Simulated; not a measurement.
# S4Nb2Sn2, r2SCANh: a self-consistent calculation at fixed positions

Program: an electronic-structure code (development build), plane waves with its own PAW datasets. The cell is strained, with displaced atoms. It was generated, and needn't be a real material.

## Input

Lengths are in Å, energies in eV and positions fractional. Keys for the starting density, mixing and convergence are left out.

```yaml
crystal:
  lattice:
    - [3.261772, -0.065785, -0.139541]
    - [-1.687857, 2.979557, 0.075459]
    - [-0.729188, 0.034327, 17.320798]
  atoms:
    - { symbol: S, position: [0.987468, 0.019682, 0.149301] }
    - { symbol: S, position: [0.098944, 0.006405, 0.662888] }
    - { symbol: S, position: [0.072732, 0.998498, 0.327913] }
    - { symbol: S, position: [0.942045, 0.048191, 0.844783] }
    - { symbol: Nb, position: [0.419271, 0.735839, 0.248325] }
    - { symbol: Nb, position: [0.699626, 0.348238, 0.760661] }
    - { symbol: Sn, position: [0.973672, 0.99896, 0.998437] }
    - { symbol: Sn, position: [0.073439, 0.012768, 0.497233] }
kpoints:
  mp_grid: { grid: [4, 4, 1], shift: [0, 0, 0] }
magnetization:
  spin_polarized: false
scf:
  occupations: { method: fermi_dirac }
hamiltonian:
  pseudopotentials: { kind: paw }
  xc: r2scanh
basis:
  ecutwfc: 500
```

## Result

The hybrid ran on the mesh above. Its free energy and density were then corrected to a 6×6×1 mesh, by adding the change that an r2SCAN run showed between the two meshes.

- Free energy: -24831.4443 eV per cell, -3103.9305 eV per atom (its zero depends on the PAW datasets)
- Valence electrons: 78
- k-points at the start of the run: 10
- Spin: not polarised

Electrons near each atom are the smooth valence density's integral over a sphere (radii in Å: S 1.32, Nb 1.40, Sn 1.40). The spheres may overlap, only waves up to 11 Å⁻¹ are summed, and the values aren't ionic charges.

| Atom | Electrons |
|---|---|
| S 1 | 5.48 |
| S 2 | 5.46 |
| S 3 | 5.74 |
| S 4 | 5.82 |
| Nb 5 | 11.62 |
| Nb 6 | 11.71 |
| Sn 7 | 12.13 |
| Sn 8 | 12.05 |

Long-wave Fourier components of the smooth valence density, as the integral over the cell of the density times exp(-iG·r), in electrons:

| h k l | d, Å | Re | Im |
|---|---|---|---|
| 0 0 1 | 17.274 | 1.93 | -0.18 |
| 0 0 2 | 8.637 | -7.02 | 1.55 |
| 0 0 3 | 5.758 | -2.09 | 0.27 |
| 0 0 4 | 4.318 | 28.7 | -1.79 |
| 0 0 5 | 3.455 | 0.07 | -1.20 |
| 0 1 0 | 2.945 | 21.5 | -0.56 |
| 0 1 1 | 2.904 | 12.4 | -3.51 |
| 0 1 -1 | 2.902 | -12.2 | 3.16 |
| 1 -1 0 | 2.895 | 17.1 | -1.39 |
| 1 -1 -1 | 2.891 | -9.73 | 8.05 |
| 0 0 6 | 2.879 | 12.6 | 4.81 |
| 1 -1 1 | 2.820 | 10.6 | 4.28 |
| 1 -1 -2 | 2.810 | 17.7 | -1.33 |
| 1 0 0 | 2.800 | 15.3 | -0.54 |

This state isn't known to be the ground state.
